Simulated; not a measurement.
# Cd2Ca3Re2P4, r2SCAN: a self-consistent calculation at fixed positions

Program: an electronic-structure code (development build), plane waves with its own PAW datasets. The cell is a known structure type with other elements put in, then strained and with its atoms displaced. It was generated, and needn't be a real material.

## Input

Lengths are in Å, energies in eV and positions fractional. Keys for the starting density, mixing and convergence are left out.

```yaml
crystal:
  lattice:
    - [4.130416, 0.026025, 0.027798]
    - [-2.042669, 3.533462, -0.017629]
    - [0.100634, -0.015594, 14.95222]
  atoms:
    - { symbol: Cd, position: [0.353708, 0.675668, 0.139511] }
    - { symbol: Cd, position: [0.701964, 0.28904, 0.859393] }
    - { symbol: Ca, position: [0.025412, 0.024828, 0.9878] }
    - { symbol: Re, position: [0.327831, 0.666098, 0.559622] }
    - { symbol: Re, position: [0.718456, 0.408667, 0.437112] }
    - { symbol: P, position: [0.318883, 0.675887, 0.873078] }
    - { symbol: P, position: [0.701437, 0.352903, 0.132541] }
    - { symbol: Ca, position: [0.045573, 0.055817, 0.278043] }
    - { symbol: Ca, position: [0.01251, 0.064846, 0.737142] }
    - { symbol: P, position: [0.323831, 0.694018, 0.399583] }
    - { symbol: P, position: [0.651087, 0.302432, 0.612341] }
kpoints:
  mp_grid: { grid: [5, 5, 2], shift: [0.5, 0.0, 0.0] }
magnetization:
  spin_polarized: false
scf:
  occupations: { method: gaussian, width: 0.1318 }
  lower_state_search: "off"
hamiltonian:
  pseudopotentials: { kind: paw }
  xc: r2scan
basis:
  ecutwfc: 500
```

## Result

- Free energy: -46802.3310 eV per cell, -4254.7574 eV per atom (its zero depends on the PAW datasets)
- Energy extrapolated to zero smearing: -46802.2971 eV per cell
- Valence electrons: 120
- k-points at the start of the run: 26
- Spin: not polarised

Electrons near each atom are the smooth valence density's integral over a sphere (radii in Å: Cd 1.40, Ca 1.40, Re 1.40, P 1.39). The spheres may overlap, only waves up to 11 Å⁻¹ are summed, and the values aren't ionic charges.

| Atom | Electrons |
|---|---|
| Cd 1 | 19.19 |
| Cd 2 | 19.37 |
| Ca 3 | 8.56 |
| Re 4 | 13.62 |
| Re 5 | 13.67 |
| P 6 | 5.05 |
| P 7 | 4.80 |
| Ca 8 | 8.48 |
| Ca 9 | 8.55 |
| P 10 | 5.13 |
| P 11 | 4.78 |

Long-wave Fourier components of the smooth valence density, as its integral over the cell times exp(-iG·r), in electrons:

| h k l | d, Å | Re | Im |
|---|---|---|---|
| 0 0 1 | 14.951 | 4.10 | 0.83 |
| 0 0 2 | 7.476 | 5.58 | 3.22 |
| 0 0 3 | 4.984 | -28.4 | 0.24 |
| 0 0 4 | 3.738 | -20.0 | 0.53 |
| 1 0 0 | 3.589 | -5.48 | -0.07 |
| 1 -1 0 | 3.549 | -15.2 | 7.03 |
| 0 1 0 | 3.546 | -9.49 | -3.53 |
| 1 0 1 | 3.498 | -10.9 | 3.11 |
| 1 0 -1 | 3.481 | 16.1 | -2.67 |
| 1 -1 1 | 3.463 | 8.20 | -0.90 |
| 0 1 -1 | 3.452 | -6.90 | -8.17 |
| 0 1 1 | 3.449 | 25.6 | 0.58 |
| 1 -1 -1 | 3.444 | -6.75 | 9.03 |
| 1 0 2 | 3.249 | -35.5 | 8.39 |

This state isn't known to be the ground state.
